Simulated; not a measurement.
# Re2Sc, PBE with spin-orbit coupling: a self-consistent calculation at fixed positions

Program: an electronic-structure code (development build), plane waves with its own PAW datasets. The cell is a known structure type with other elements put in, at an estimated volume. It was generated, and needn't be a real material.

## Input

Lengths are in Å, energies in eV and positions fractional. Keys for the starting density, mixing and convergence are left out.

```yaml
crystal:
  lattice:
    - [0.0, 2.89539728, 2.89539728]
    - [2.89539728, 0.0, 2.89539728]
    - [2.89539728, 2.89539728, 0.0]
  atoms:
    - { symbol: Re, position: [0.25, 0.25, 0.25], spin: 2, spin_axis: [0.70711, 0.70711, 0.0] }
    - { symbol: Re, position: [0.75, 0.75, 0.75], spin: 2, spin_axis: [0.70711, 0.70711, 0.0] }
    - { symbol: Sc, position: [0.0, 0.0, 0.0] }
kpoints:
  mp_grid: { grid: [5, 5, 5], shift: [0.0, 0.0, 0.0] }
magnetization:
  noncollinear: true
  spin_orbit: true
scf:
  occupations: { method: fermi_dirac }
hamiltonian:
  pseudopotentials: { kind: paw_fr }
  xc: pbe
basis:
  ecutwfc: 420
```

## Result

- Free energy: -23920.5562 eV per cell, -7973.5187 eV per atom (its zero depends on the PAW datasets)
- Energy extrapolated to zero smearing: -23920.4892 eV per cell
- Valence electrons: 41
- k-points at the start of the run: 27
- Spin: spinor wavefunctions, with every site's spin moment under 0.01 μB

Electrons near each atom are the smooth valence density's integral over a sphere (radii in Å: Re 1.40, Sc 1.40). The spheres may overlap, only waves up to 11 Å⁻¹ are summed, and the values aren't ionic charges.

| Atom | Electrons |
|---|---|
| Re 1 | 13.86 |
| Re 2 | 13.86 |
| Sc 3 | 11.02 |

Long-wave Fourier components of the smooth valence density, as its integral over the cell times exp(-iG·r), in electrons:

| h k l | d, Å | Re | Im |
|---|---|---|---|
| 0 0 1 | 3.343 | 7.05 | 0.00 |
| 0 1 0 | 3.343 | 7.05 | 0.00 |
| 1 0 0 | 3.343 | 7.05 | 0.00 |
| 1 1 1 | 3.343 | 7.05 | 0.00 |
| 0 1 1 | 2.895 | -9.50 | 0.00 |
| 1 0 1 | 2.895 | -9.50 | 0.00 |
| 1 1 0 | 2.895 | -9.50 | 0.00 |
| 0 1 -1 | 2.047 | 13.8 | 0.00 |
| 1 0 -1 | 2.047 | 13.8 | 0.00 |
| 1 1 2 | 2.047 | 13.8 | 0.00 |
| 1 2 1 | 2.047 | 13.8 | 0.00 |
| 1 -1 0 | 2.047 | 13.8 | 0.00 |
| 2 1 1 | 2.047 | 13.8 | 0.00 |
| 0 1 2 | 1.746 | 3.22 | 0.00 |

This state isn't known to be the ground state.
